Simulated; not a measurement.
# INa2ReO6, r2SCAN: a self-consistent calculation at fixed positions

Program: an electronic-structure code (development build), plane waves with its own PAW datasets. The cell is a known structure type with other elements put in, at an estimated volume. It was generated, and needn't be a real material.

## Input

Lengths are in Å, energies in eV and positions fractional. Keys for the starting density, mixing and convergence are left out.

```yaml
crystal:
  lattice:
    - [0.0, 4.043416, 4.043416]
    - [4.043416, 0.0, 4.043416]
    - [4.043416, 4.043416, 0.0]
  atoms:
    - { symbol: I, position: [0.5, 0.5, 0.5] }
    - { symbol: Na, position: [0.25, 0.25, 0.25] }
    - { symbol: Na, position: [0.75, 0.75, 0.75] }
    - { symbol: Re, position: [0.0, 0.0, 0.0] }
    - { symbol: O, position: [0.776, 0.224, 0.224] }
    - { symbol: O, position: [0.224, 0.776, 0.224] }
    - { symbol: O, position: [0.224, 0.776, 0.776] }
    - { symbol: O, position: [0.776, 0.224, 0.776] }
    - { symbol: O, position: [0.224, 0.224, 0.776] }
    - { symbol: O, position: [0.776, 0.776, 0.224] }
kpoints:
  mp_grid: { grid: [4, 4, 4], shift: [0.0, 0.0, 0.0] }
magnetization:
  spin_polarized: false
scf:
  occupations: { method: gaussian, width: 0.0113 }
  lower_state_search: "off"
hamiltonian:
  pseudopotentials: { kind: paw }
  xc: r2scan
basis:
  ecutwfc: 500
```

## Result

- Free energy: -24791.3443 eV per cell, -2479.1344 eV per atom (its zero depends on the PAW datasets)
- Energy extrapolated to zero smearing: -24791.3432 eV per cell
- Valence electrons: 86
- k-points at the start of the run: 8
- Spin: not polarised

Electrons near each atom are the smooth valence density's integral over a sphere (radii in Å: I 1.40, Na 1.40, Re 1.40, O 0.95). The spheres may overlap, only waves up to 11 Å⁻¹ are summed, and the values aren't ionic charges.

| Atom | Electrons |
|---|---|
| I 1 | 14.93 |
| Na 2 | 8.14 |
| Na 3 | 8.14 |
| Re 4 | 15.83 |
| O 5 | 5.80 |
| O 6 | 5.80 |
| O 7 | 5.80 |
| O 8 | 5.80 |
| O 9 | 5.80 |
| O 10 | 5.80 |

Long-wave Fourier components of the smooth valence density, as its integral over the cell times exp(-iG·r), in electrons:

| h k l | d, Å | Re | Im |
|---|---|---|---|
| 0 0 1 | 4.669 | 3.28 | 0.00 |
| 0 1 0 | 4.669 | 3.28 | 0.00 |
| 1 0 0 | 4.669 | 3.28 | 0.00 |
| 1 1 1 | 4.669 | 3.28 | 0.00 |
| 0 1 1 | 4.043 | 18.5 | 0.00 |
| 1 0 1 | 4.043 | 18.5 | 0.00 |
| 1 1 0 | 4.043 | 18.5 | 0.00 |
| 0 1 -1 | 2.859 | 22.2 | 0.00 |
| 1 0 -1 | 2.859 | 22.2 | 0.00 |
| 1 1 2 | 2.859 | 22.2 | 0.00 |
| 1 -1 0 | 2.859 | 22.2 | 0.00 |
| 1 2 1 | 2.859 | 22.2 | 0.00 |
| 2 1 1 | 2.859 | 22.2 | 0.00 |
| 0 1 2 | 2.438 | -3.11 | 0.00 |

This state isn't known to be the ground state.
